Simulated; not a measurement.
# Na2Tb2Se4, r2SCAN: a self-consistent calculation at fixed positions

Program: an electronic-structure code (development build), plane waves with its own PAW datasets. The cell is a known structure type with other elements put in, at an estimated volume. It was generated, and needn't be a real material.

## Input

Lengths are in Å, energies in eV and positions fractional. Keys for the starting density, mixing and convergence are left out.

```yaml
crystal:
  lattice:
    - [2.06278162, 1.19094815, 7.3404182]
    - [-2.06278162, 3.57284344, 0.0]
    - [6.18834485, -1.19094815, -7.3404182]
  atoms:
    - { symbol: Na, position: [0.0, 0.0, 0.0] }
    - { symbol: Na, position: [0.5, 0.0, 0.5] }
    - { symbol: Tb, position: [0.0, 0.5, 0.5] }
    - { symbol: Tb, position: [0.5, 0.5, 0.0] }
    - { symbol: Se, position: [0.4802, 0.7599, 0.7599] }
    - { symbol: Se, position: [0.9802, 0.7599, 0.2599] }
    - { symbol: Se, position: [0.0198, 0.2401, 0.7401] }
    - { symbol: Se, position: [0.5198, 0.2401, 0.2401] }
kpoints:
  mp_grid: { grid: [3, 5, 3], shift: [0.0, 0.5, 0.5] }
magnetization:
  spin_polarized: true
scf:
  occupations: { method: fermi_dirac, width: 0.0112 }
hamiltonian:
  pseudopotentials: { kind: paw }
  xc: r2scan
basis:
  ecutwfc: 500
```

## Result

- Free energy: -44819.3472 eV per cell, -5602.4184 eV per atom (its zero depends on the PAW datasets)
- Energy extrapolated to zero smearing: -44819.3472 eV per cell
- Valence electrons: 120
- k-points at the start of the run: 23 (the crystal's symmetry wasn't imposed)
- Spin: collinear
- Total spin moment of the cell: about 0.0 μB

Electrons near each atom are the smooth valence density's integral over a sphere (radii in Å: Na 1.40, Tb 1.40, Se 1.40). The spheres may overlap, only waves up to 11 Å⁻¹ are summed, and the values aren't ionic charges. The spin moments are the program's own, from other spheres that don't overlap.

| Atom | Electrons | Spin moment, μB |
|---|---|---|
| Na 1 | 8.22 | 0.00 |
| Na 2 | 8.22 | 0.00 |
| Tb 3 | 16.63 | -5.94 |
| Tb 4 | 16.63 | 5.94 |
| Se 5 | 15.15 | 0.00 |
| Se 6 | 15.15 | 0.00 |
| Se 7 | 15.15 | 0.00 |
| Se 8 | 15.15 | 0.00 |

Long-wave Fourier components of the smooth valence density, as its integral over the cell times exp(-iG·r), in electrons:

| h k l | d, Å | Re | Im |
|---|---|---|---|
| 1 0 -1 | 7.340 | -28.5 | 0.00 |
| 2 0 -2 | 3.670 | -5.40 | 0.00 |
| 0 1 0 | 3.527 | -8.50 | 0.00 |
| 0 1 -2 | 3.527 | -8.50 | 0.00 |
| 1 0 1 | 3.527 | -8.50 | 0.00 |
| 1 1 -1 | 3.398 | -8.00 | 0.00 |
| 1 -1 1 | 3.398 | -8.00 | 0.00 |
| 0 0 2 | 3.398 | -8.00 | 0.00 |
| 1 -1 -1 | 2.997 | 78.6 | 0.00 |
| 1 1 -3 | 2.997 | 78.6 | 0.00 |
| 2 0 0 | 2.997 | 78.6 | 0.00 |
| 2 1 -2 | 2.775 | 4.03 | 0.00 |
| 2 -1 0 | 2.775 | 4.03 | 0.00 |
| 1 0 -3 | 2.775 | 4.03 | 0.00 |

This state isn't known to be the ground state. An open f shell has many self-consistent states, and a run often ends in a higher one.
